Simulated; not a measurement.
# GaTiCo2, PBE +U: a self-consistent calculation at fixed positions

Program: an electronic-structure code (development build), plane waves with its own PAW datasets. The cell matches entry 1524094 of the Crystallography Open Database, at 0.999 times its volume per atom.

## Input

Lengths are in Å, energies in eV and positions fractional. Keys for the starting density, mixing and convergence are left out.

```yaml
crystal:
  lattice:
    - [0.0, 2.921082, 2.921082]
    - [2.921082, 0.0, 2.921082]
    - [2.921082, 2.921082, 0.0]
  atoms:
    - { symbol: Ga, position: [0.0, 0.0, 0.0] }
    - { symbol: Ti, position: [0.5, 0.5, 0.5], spin: 1, spin_axis: [0.70711, 0.70711, 0.0] }
    - { symbol: Co, position: [0.25, 0.25, 0.25], spin: -3, spin_axis: [0.70711, 0.70711, 0.0] }
    - { symbol: Co, position: [0.75, 0.75, 0.75], spin: 3, spin_axis: [0.70711, 0.70711, 0.0] }
kpoints:
  mp_grid: { grid: [5, 5, 5], shift: [0.0, 0.0, 0.0] }
magnetization:
  noncollinear: true
  spin_orbit: false
scf:
  occupations: { method: fermi_dirac, width: 0.1243 }
hamiltonian:
  pseudopotentials: { kind: paw }
  xc: pbe
  hubbard:
    projectors: all-electron-ortho-atomic
    sites:
      - { species: Co, l: d, u_eff: 3.69 }
      - { species: Ti, l: d, u_eff: 3.52 }
basis:
  ecutwfc: 420
```

## Result

- Free energy: -16528.7046 eV per cell, -4132.1761 eV per atom (its zero depends on the PAW datasets)
- Energy extrapolated to zero smearing: -16528.6655 eV per cell
- Valence electrons: 59
- k-points at the start of the run: 45
- Spin: spinor wavefunctions
- Total spin moment of the cell: about (0.8, 0.8, 0.0) μB

Electrons near each atom are the smooth valence density's integral over a sphere (radii in Å: Ga 1.40, Ti 1.40, Co 1.39). The spheres may overlap, only waves up to 11 Å⁻¹ are summed, and the values aren't ionic charges. The spin moments are the program's own, under a smooth weight round each atom that overlaps its neighbours', so an atom can show some of a neighbour's spin and they needn't add up to the total.

| Atom | Electrons | Spin moment (x, y, z), μB |
|---|---|---|
| Ga 1 | 12.68 | -0.03, -0.03, 0.00 |
| Ti 2 | 11.34 | -0.66, -0.66, 0.00 |
| Co 3 | 17.11 | 0.85, 0.85, 0.00 |
| Co 4 | 17.11 | 0.85, 0.85, 0.00 |

Eigenvalues of the Hubbard occupation matrices (spin and orbital together):

- Ti 2 3d: 0.12 0.12 0.17 0.17 0.17 0.23 0.23 0.54 0.54 0.54
- Co 3 3d: 0.36 0.36 0.86 0.86 0.86 0.93 0.93 0.93 0.94 0.94
- Co 4 3d: 0.36 0.36 0.86 0.86 0.86 0.93 0.93 0.93 0.94 0.94

Long-wave Fourier components of the smooth valence density, as its integral over the cell times exp(-iG·r), in electrons:

| h k l | d, Å | Re | Im |
|---|---|---|---|
| 0 1 0 | 3.373 | 1.75 | 0.00 |
| 1 0 0 | 3.373 | 1.75 | 0.00 |
| 0 0 1 | 3.373 | 1.75 | 0.00 |
| 1 1 1 | 3.373 | 1.75 | 0.00 |
| 0 1 1 | 2.921 | -8.89 | 0.00 |
| 1 0 1 | 2.921 | -8.89 | 0.00 |
| 1 1 0 | 2.921 | -8.89 | 0.00 |
| 1 -1 0 | 2.066 | 31.7 | 0.00 |
| 0 1 -1 | 2.066 | 31.7 | 0.00 |
| 1 0 -1 | 2.066 | 31.7 | 0.00 |
| 1 2 1 | 2.066 | 31.7 | 0.00 |
| 2 1 1 | 2.066 | 31.7 | 0.00 |
| 1 1 2 | 2.066 | 31.7 | 0.00 |
| 0 2 1 | 1.762 | 2.23 | 0.00 |

This state isn't known to be the ground state.
